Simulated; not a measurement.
# YBaFe2O5, a composed functional: a self-consistent calculation at fixed positions

Program: an electronic-structure code (development build), plane waves with its own PAW datasets. The cell is a slab in vacuum. It was generated, and needn't be a real material.

## Input

Lengths are in Å, energies in eV and positions fractional. Keys for the starting density, mixing and convergence are left out.

```yaml
crystal:
  lattice:
    - [3.887495, 0.0, 0.0]
    - [-0.04934, -3.960352, 0.0]
    - [0.0, 0.0, 23.49662543]
  atoms:
    - { symbol: "Y", position: [0.990331, 0.004675, 0.36175408] }
    - { symbol: Ba, position: [0.942396, 0.036881, 0.52570604] }
    - { symbol: Fe, position: [0.437109, 0.545969, 0.61610727] }
    - { symbol: Fe, position: [0.51838, 0.515712, 0.43854203] }
    - { symbol: O, position: [0.429139, 0.537174, 0.53117821] }
    - { symbol: O, position: [0.939861, 0.520891, 0.63824593] }
    - { symbol: O, position: [0.969826, 0.512466, 0.42444595] }
    - { symbol: O, position: [0.439165, 0.033452, 0.63317107] }
    - { symbol: O, position: [0.538388, 0.99824, 0.42388416] }
kpoints:
  mp_grid: { grid: [5, 5, 1], shift: [0.5, 0.5, 0.0] }
magnetization:
  spin_polarized: false
scf:
  occupations: { method: fermi_dirac }
  lower_state_search: "off"
hamiltonian:
  pseudopotentials: { kind: paw }
  xc: { exchange: b88, correlation: vwn5 }
efield:
  axis: 3
  dipole_correction: true
  amplitude: 0.069
basis:
  ecutwfc: 420
```

## Result

- Free energy: -21859.5246 eV per cell, -2428.8361 eV per atom (its zero depends on the PAW datasets)
- Energy extrapolated to zero smearing: -21859.3049 eV per cell
- Valence electrons: 83
- k-points at the start of the run: 13
- Spin: not polarised

Electrons near each atom are the smooth valence density's integral over a sphere (radii in Å: Y 1.40, Ba 1.40, Fe 1.40, O 0.95). The spheres may overlap, only waves up to 11 Å⁻¹ are summed, and the values aren't ionic charges.

| Atom | Electrons |
|---|---|
| Y 1 | 8.74 |
| Ba 2 | 7.40 |
| Fe 3 | 15.75 |
| Fe 4 | 16.20 |
| O 5 | 5.63 |
| O 6 | 5.45 |
| O 7 | 5.73 |
| O 8 | 5.46 |
| O 9 | 5.70 |

Long-wave Fourier components of the smooth valence density, as the integral over the cell of the density times exp(-iG·r), in electrons:

| h k l | d, Å | Re | Im |
|---|---|---|---|
| 0 0 1 | 23.497 | -67.5 | 2.65 |
| 0 0 2 | 11.748 | 30.5 | -1.69 |
| 0 0 3 | 7.832 | 6.67 | -4.56 |
| 0 0 4 | 5.874 | -26.4 | 13.8 |
| 0 0 5 | 4.699 | 24.7 | -20.3 |
| 0 1 0 | 3.960 | -18.5 | 4.78 |
| 0 0 6 | 3.916 | -10.9 | 18.6 |
| 0 1 1 | 3.905 | 15.0 | -12.4 |
| 0 1 -1 | 3.905 | 18.2 | 4.65 |
| 1 0 0 | 3.887 | -17.7 | -1.21 |
| 1 0 1 | 3.835 | 21.4 | -7.33 |
| 1 0 -1 | 3.835 | 11.0 | 8.37 |
| 0 1 2 | 3.753 | -9.02 | 11.4 |
| 0 1 -2 | 3.753 | -13.4 | -8.16 |

This state isn't known to be the ground state. Spin polarisation was switched off, and a magnetic state may lie much lower.
